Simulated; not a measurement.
# Gd2V6, PBE: a self-consistent calculation at fixed positions

Program: an electronic-structure code (development build), plane waves with its own PAW datasets. The cell is a known structure type with other elements put in, at an estimated volume. It was generated, and needn't be a real material.

## Input

Lengths are in Å, energies in eV and positions fractional. Keys for the starting density, mixing and convergence are left out.

```yaml
crystal:
  lattice:
    - [3.55845849, 3.55845849, 7.11691697]
    - [-3.55845849, 3.55845849, 0.0]
    - [3.55845849, 3.55845849, 0.0]
  atoms:
    - { symbol: Gd, position: [0.0, 0.0, 0.0] }
    - { symbol: Gd, position: [0.5, 0.5, 0.0] }
    - { symbol: V, position: [0.0, 0.5, 0.5] }
    - { symbol: V, position: [0.5, 0.0, 0.5] }
    - { symbol: V, position: [0.25, 0.0, 0.25] }
    - { symbol: V, position: [0.75, 0.5, 0.25] }
    - { symbol: V, position: [0.25, 0.5, 0.75] }
    - { symbol: V, position: [0.75, 0.0, 0.75] }
kpoints:
  mp_grid: { grid: [3, 4, 5], shift: [0.5, 0.5, 0.0] }
magnetization:
  spin_polarized: true
scf:
  occupations: { method: fermi_dirac }
hamiltonian:
  pseudopotentials: { kind: paw }
  xc: pbe
basis:
  ecutwfc: 420
```

## Result

- Free energy: -36133.2718 eV per cell, -4516.6590 eV per atom (its zero depends on the PAW datasets)
- Energy extrapolated to zero smearing: -36133.0819 eV per cell
- Valence electrons: 114
- k-points at the start of the run: 30 (the crystal's symmetry wasn't imposed)
- Spin: collinear
- Total spin moment of the cell: about 11.6 μB

Electrons near each atom are the smooth valence density's integral over a sphere (radii in Å: Gd 1.40, V 1.40). The spheres may overlap, only waves up to 11 Å⁻¹ are summed, and the values aren't ionic charges. The spin moments are the program's own, from other spheres that don't overlap.

| Atom | Electrons | Spin moment, μB |
|---|---|---|
| Gd 1 | 15.78 | 7.12 |
| Gd 2 | 15.78 | 7.12 |
| V 3 | 11.70 | -1.86 |
| V 4 | 11.70 | -1.86 |
| V 5 | 11.77 | -2.23 |
| V 6 | 11.77 | -2.23 |
| V 7 | 11.80 | 2.64 |
| V 8 | 11.80 | 2.64 |

Long-wave Fourier components of the smooth valence density, as its integral over the cell times exp(-iG·r), in electrons:

| h k l | d, Å | Re | Im |
|---|---|---|---|
| 0 0 1 | 4.109 | 5.97 | 0.07 |
| 1 1 0 | 4.109 | 5.97 | 0.07 |
| 1 -1 0 | 4.109 | 5.97 | 0.07 |
| 2 0 1 | 4.109 | 5.97 | -0.07 |
| 1 1 1 | 3.558 | 5.11 | 0.00 |
| 1 -1 1 | 3.558 | 5.11 | 0.00 |
| 2 0 0 | 3.558 | 5.11 | 0.00 |
| 0 2 0 | 2.516 | 60.6 | 0.00 |
| 2 0 2 | 2.516 | 60.6 | 0.00 |
| 1 1 -1 | 2.516 | 60.6 | 0.00 |
| 1 -1 -1 | 2.516 | 60.6 | 0.00 |
| 3 1 1 | 2.516 | 60.6 | 0.00 |
| 3 -1 1 | 2.516 | 60.6 | 0.00 |
| 0 2 1 | 2.146 | 2.17 | -0.02 |

This state isn't known to be the ground state.
